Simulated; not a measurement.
# As2Li6, a composed functional: a self-consistent calculation at fixed positions

Program: an electronic-structure code (development build), plane waves with its own PAW datasets. The cell is a known structure type with other elements put in, at an estimated volume. It was generated, and needn't be a real material.

## Input

Lengths are in Å, energies in eV and positions fractional. Keys for the starting density, mixing and convergence are left out.

```yaml
crystal:
  lattice:
    - [2.165215, 3.750259, 0.0]
    - [-2.165215, 3.750259, 0.0]
    - [0.0, 0.0, 7.697074]
  atoms:
    - { symbol: As, position: [0.3333, 0.3334, 0.25] }
    - { symbol: As, position: [0.6666, 0.6667, 0.75] }
    - { symbol: Li, position: [0.0, 0.0, 0.25] }
    - { symbol: Li, position: [0.0, 0.0, 0.75] }
    - { symbol: Li, position: [0.3333, 0.3334, 0.583] }
    - { symbol: Li, position: [0.6666, 0.6667, 0.083] }
    - { symbol: Li, position: [0.3333, 0.3334, 0.917] }
    - { symbol: Li, position: [0.6667, 0.6667, 0.417] }
kpoints:
  mp_grid: { grid: [5, 5, 3], shift: [0.0, 0.0, 0.5] }
magnetization:
  spin_polarized: false
scf:
  occupations: { method: fermi_dirac }
  lower_state_search: "off"
hamiltonian:
  pseudopotentials: { kind: paw }
  xc:
    exchange: { pbe: { weight: 1.0, kappa: 0.555, mu: 0.1153 } }
    correlation: { pbe: { weight: 1.0, beta: 0.0604 } }
basis:
  ecutwfc: 420
```

## Result

- Free energy: -10824.7429 eV per cell, -1353.0929 eV per atom (its zero depends on the PAW datasets)
- Energy extrapolated to zero smearing: -10824.7424 eV per cell
- Valence electrons: 48
- k-points at the start of the run: 38
- Spin: not polarised

Electrons near each atom are the smooth valence density's integral over a sphere (radii in Å: As 1.40, Li 1.40). The spheres may overlap, only waves up to 11 Å⁻¹ are summed, and the values aren't ionic charges.

| Atom | Electrons |
|---|---|
| As 1 | 14.14 |
| As 2 | 14.14 |
| Li 3 | 2.91 |
| Li 4 | 2.91 |
| Li 5 | 2.74 |
| Li 6 | 2.74 |
| Li 7 | 2.74 |
| Li 8 | 2.74 |

Long-wave Fourier components of the smooth valence density, as its integral over the cell times exp(-iG·r), in electrons:

| h k l | d, Å | Re | Im |
|---|---|---|---|
| 0 0 2 | 3.849 | -23.5 | 0.00 |
| 0 1 0 | 3.750 | -11.6 | 0.00 |
| 1 0 0 | 3.750 | -11.6 | 0.00 |
| 1 1 0 | 3.750 | -11.6 | 0.00 |
| 0 1 1 | 3.371 | -15.5 | 0.00 |
| 0 1 -1 | 3.371 | 15.5 | 0.00 |
| 1 0 1 | 3.371 | -15.5 | -0.01 |
| 1 0 -1 | 3.371 | 15.5 | 0.00 |
| 1 1 1 | 3.371 | 15.5 | 0.00 |
| 1 1 -1 | 3.371 | -15.5 | 0.00 |
| 0 1 2 | 2.686 | 4.00 | 0.00 |
| 0 1 -2 | 2.686 | 4.00 | 0.00 |
| 1 0 2 | 2.686 | 4.00 | 0.00 |
| 1 0 -2 | 2.686 | 4.00 | 0.00 |

This state isn't known to be the ground state.
